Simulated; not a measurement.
# S2TbRb, PBE +U: a self-consistent calculation at fixed positions

Program: an electronic-structure code (development build), plane waves with its own PAW datasets. The cell is a known structure type with other elements put in, then strained and with its atoms displaced. It was generated, and needn't be a real material.

## Input

Lengths are in Å, energies in eV and positions fractional. Keys for the starting density, mixing and convergence are left out.

```yaml
crystal:
  lattice:
    - [2.101971, 3.617167, 0.036101]
    - [-2.107604, 3.620419, -5.5e-05]
    - [0.069369, -2.37368, 7.6229]
  atoms:
    - { symbol: S, position: [0.233355, 0.22747, 0.702453] }
    - { symbol: S, position: [0.756187, 0.774807, 0.298762] }
    - { symbol: Tb, position: [0.51137, 0.490767, 0.505641] }
    - { symbol: Rb, position: [0.999077, 0.011369, 0.004725] }
kpoints:
  mp_grid: { grid: [5, 5, 3], shift: [0.0, 0.5, 0.5] }
magnetization:
  spin_polarized: true
scf:
  occupations: { method: methfessel_paxton, width: 0.0207 }
hamiltonian:
  pseudopotentials: { kind: paw }
  xc: pbe
  hubbard:
    projectors: all-electron-ortho-atomic
    sites: [{ species: Tb, l: f, u_eff: 2.36 }]
basis:
  ecutwfc: 420
```

## Result

- Free energy: -15022.3025 eV per cell, -3755.5756 eV per atom (its zero depends on the PAW datasets)
- Energy extrapolated to zero smearing: -15022.3025 eV per cell
- Valence electrons: 40
- k-points at the start of the run: 38
- Spin: collinear
- Total spin moment of the cell: about 6.0 μB

Electrons near each atom are the smooth valence density's integral over a sphere (radii in Å: S 1.32, Tb 1.40, Rb 1.40). The spheres may overlap, only waves up to 11 Å⁻¹ are summed, and the values aren't ionic charges. The spin moments are the program's own, from other spheres that don't overlap.

| Atom | Electrons | Spin moment, μB |
|---|---|---|
| S 1 | 5.34 | -0.01 |
| S 2 | 5.32 | -0.01 |
| Tb 3 | 16.56 | 5.94 |
| Rb 4 | 7.48 | 0.00 |

Eigenvalues of the Hubbard occupation matrices (spin up; spin down):

- Tb 3 4f: 1.00 1.00 1.00 1.00 1.00 1.00 1.00; 0.01 0.01 0.01 0.03 0.03 0.04 1.00

Long-wave Fourier components of the smooth valence density, as its integral over the cell times exp(-iG·r), in electrons:

| h k l | d, Å | Re | Im |
|---|---|---|---|
| 0 0 1 | 7.634 | -12.6 | 0.38 |
| 0 0 2 | 3.817 | 12.5 | -1.22 |
| 1 0 0 | 3.602 | -7.26 | 0.97 |
| 0 1 0 | 3.590 | -6.73 | -1.12 |
| 1 1 -1 | 3.569 | -7.19 | -0.45 |
| 0 1 -1 | 3.480 | 10.9 | 1.01 |
| 1 1 0 | 3.461 | 11.0 | -0.66 |
| 1 0 -1 | 3.445 | 11.0 | -0.53 |
| 1 0 1 | 3.098 | 21.3 | -1.19 |
| 0 1 1 | 3.059 | 20.9 | -0.23 |
| 1 1 -2 | 3.045 | 21.0 | 0.81 |
| 0 1 -2 | 2.864 | -4.88 | -1.48 |
| 1 1 1 | 2.853 | -4.70 | 0.23 |
| 1 0 -2 | 2.820 | -4.68 | 0.36 |

This state isn't known to be the ground state. An open f shell has many self-consistent states, and a run often ends in a higher one.
